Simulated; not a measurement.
# Cs2Zr2Cu2Se6, r2SCAN: a self-consistent calculation at fixed positions

Program: an electronic-structure code (development build), plane waves with its own PAW datasets. The cell matches entry 4320319 of the Crystallography Open Database, at 1.026 times its volume per atom.

## Input

Lengths are in Å, energies in eV and positions fractional. Keys for the starting density, mixing and convergence are left out.

```yaml
crystal:
  lattice:
    - [3.936703, 0.0, 0.0]
    - [1.968352, -7.988895, 0.0]
    - [0.0, 0.0, -10.303208]
  atoms:
    - { symbol: Cs, position: [0.74457, 0.51086, 0.75] }
    - { symbol: Cs, position: [0.25543, 0.48914, 0.25] }
    - { symbol: Zr, position: [0.0, 0.0, 0.0] }
    - { symbol: Zr, position: [0.0, 0.0, 0.5] }
    - { symbol: Cu, position: [0.46521, 0.06958, 0.75] }
    - { symbol: Cu, position: [0.53479, 0.93042, 0.25] }
    - { symbol: Se, position: [0.38538, 0.22924, 0.9511] }
    - { symbol: Se, position: [0.61462, 0.77076, 0.4511] }
    - { symbol: Se, position: [0.61462, 0.77076, 0.0489] }
    - { symbol: Se, position: [0.38538, 0.22924, 0.5489] }
    - { symbol: Se, position: [0.05833, 0.88334, 0.75] }
    - { symbol: Se, position: [0.94167, 0.11666, 0.25] }
kpoints:
  mp_grid: { grid: [5, 3, 2], shift: [0.5, 0.5, 0.0] }
magnetization:
  spin_polarized: false
scf:
  occupations: { method: fermi_dirac }
  lower_state_search: "off"
hamiltonian:
  pseudopotentials: { kind: paw }
  xc: r2scan
basis:
  ecutwfc: 500
```

## Result

- Free energy: -65909.2389 eV per cell, -5492.4366 eV per atom (its zero depends on the PAW datasets)
- Energy extrapolated to zero smearing: -65909.2374 eV per cell
- Valence electrons: 176
- k-points at the start of the run: 16
- Spin: not polarised

Electrons near each atom are the smooth valence density's integral over a sphere (radii in Å: Cs 1.40, Zr 1.40, Cu 1.40, Se 1.40). The spheres may overlap, only waves up to 11 Å⁻¹ are summed, and the values aren't ionic charges.

| Atom | Electrons |
|---|---|
| Cs 1 | 6.72 |
| Cs 2 | 6.72 |
| Zr 3 | 9.82 |
| Zr 4 | 9.82 |
| Cu 5 | 18.63 |
| Cu 6 | 18.63 |
| Se 7 | 15.14 |
| Se 8 | 15.14 |
| Se 9 | 15.14 |
| Se 10 | 15.14 |
| Se 11 | 15.23 |
| Se 12 | 15.23 |

Long-wave Fourier components of the smooth valence density, as its integral over the cell times exp(-iG·r), in electrons:

| h k l | d, Å | Re | Im |
|---|---|---|---|
| 0 1 0 | 7.989 | 69.4 | 0.00 |
| 0 1 1 | 6.313 | 12.1 | 0.00 |
| 0 1 -1 | 6.313 | -12.1 | 0.00 |
| 0 0 2 | 5.152 | -10.6 | 0.00 |
| 0 1 2 | 4.330 | -17.7 | 0.00 |
| 0 1 -2 | 4.330 | -17.7 | 0.00 |
| 0 2 0 | 3.994 | -1.66 | 0.00 |
| 1 0 0 | 3.822 | -31.1 | 0.00 |
| 1 1 0 | 3.822 | -31.1 | 0.00 |
| 0 2 1 | 3.724 | 4.68 | 0.00 |
| 0 2 -1 | 3.724 | -4.68 | 0.00 |
| 1 0 1 | 3.584 | 17.0 | 0.00 |
| 1 0 -1 | 3.584 | -17.0 | 0.00 |
| 1 1 1 | 3.584 | -17.0 | 0.00 |

This state isn't known to be the ground state.
